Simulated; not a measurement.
# Ba2N, PBE: a self-consistent calculation at fixed positions

Program: an electronic-structure code (development build), plane waves with its own PAW datasets. The cell is a slab in vacuum. It was generated, and needn't be a real material.

## Input

Lengths are in Å, energies in eV and positions fractional. Keys for the starting density, mixing and convergence are left out.

```yaml
crystal:
  lattice:
    - [8.649433, 0.0, 0.0]
    - [0.003732, 4.059133, 0.0]
    - [0.0, 0.0, 11.641899]
  atoms:
    - { symbol: Ba, position: [0.322061, 0.75268, 0.146595] }
    - { symbol: Ba, position: [0.890921, 0.734553, 0.114977] }
    - { symbol: "N", position: [0.107516, 0.25614, 0.115642] }
kpoints:
  mp_grid: { grid: [2, 5, 1], shift: [0.0, 0.0, 0.0] }
magnetization:
  spin_polarized: false
scf:
  occupations: { method: fermi_dirac }
hamiltonian:
  pseudopotentials: { kind: paw }
  xc: pbe
basis:
  ecutwfc: 420
```

## Result

- Free energy: -12282.7984 eV per cell, -4094.2661 eV per atom (its zero depends on the PAW datasets)
- Energy extrapolated to zero smearing: -12282.7734 eV per cell
- Valence electrons: 25
- k-points at the start of the run: 6
- Spin: not polarised

Electrons near each atom are the smooth valence density's integral over a sphere (radii in Å: Ba 1.40, N 1.02). The spheres may overlap, only waves up to 11 Å⁻¹ are summed, and the values aren't ionic charges.

| Atom | Electrons |
|---|---|
| Ba 1 | 7.36 |
| Ba 2 | 7.36 |
| N 3 | 4.52 |

Long-wave Fourier components of the smooth valence density, as its integral over the cell times exp(-iG·r), in electrons:

| h k l | d, Å | Re | Im |
|---|---|---|---|
| 0 0 1 | 11.642 | 16.2 | -16.6 |
| 1 0 0 | 8.649 | 6.80 | -5.42 |
| 1 0 1 | 6.943 | 1.03 | -6.80 |
| 1 0 -1 | 6.943 | 9.72 | 0.94 |
| 0 0 2 | 5.821 | -0.46 | -18.9 |
| 1 0 2 | 4.829 | -2.58 | -4.12 |
| 1 0 -2 | 4.829 | 6.14 | 7.40 |
| 2 0 0 | 4.325 | -1.27 | 5.12 |
| 0 1 0 | 4.059 | -0.58 | 5.86 |
| 2 0 1 | 4.054 | 3.26 | 4.24 |
| 2 0 -1 | 4.054 | -4.17 | 1.82 |
| 0 0 3 | 3.881 | -10.2 | -9.62 |
| 0 1 1 | 3.833 | 3.84 | 3.77 |
| 0 1 -1 | 3.833 | -4.69 | 3.06 |

This state isn't known to be the ground state.
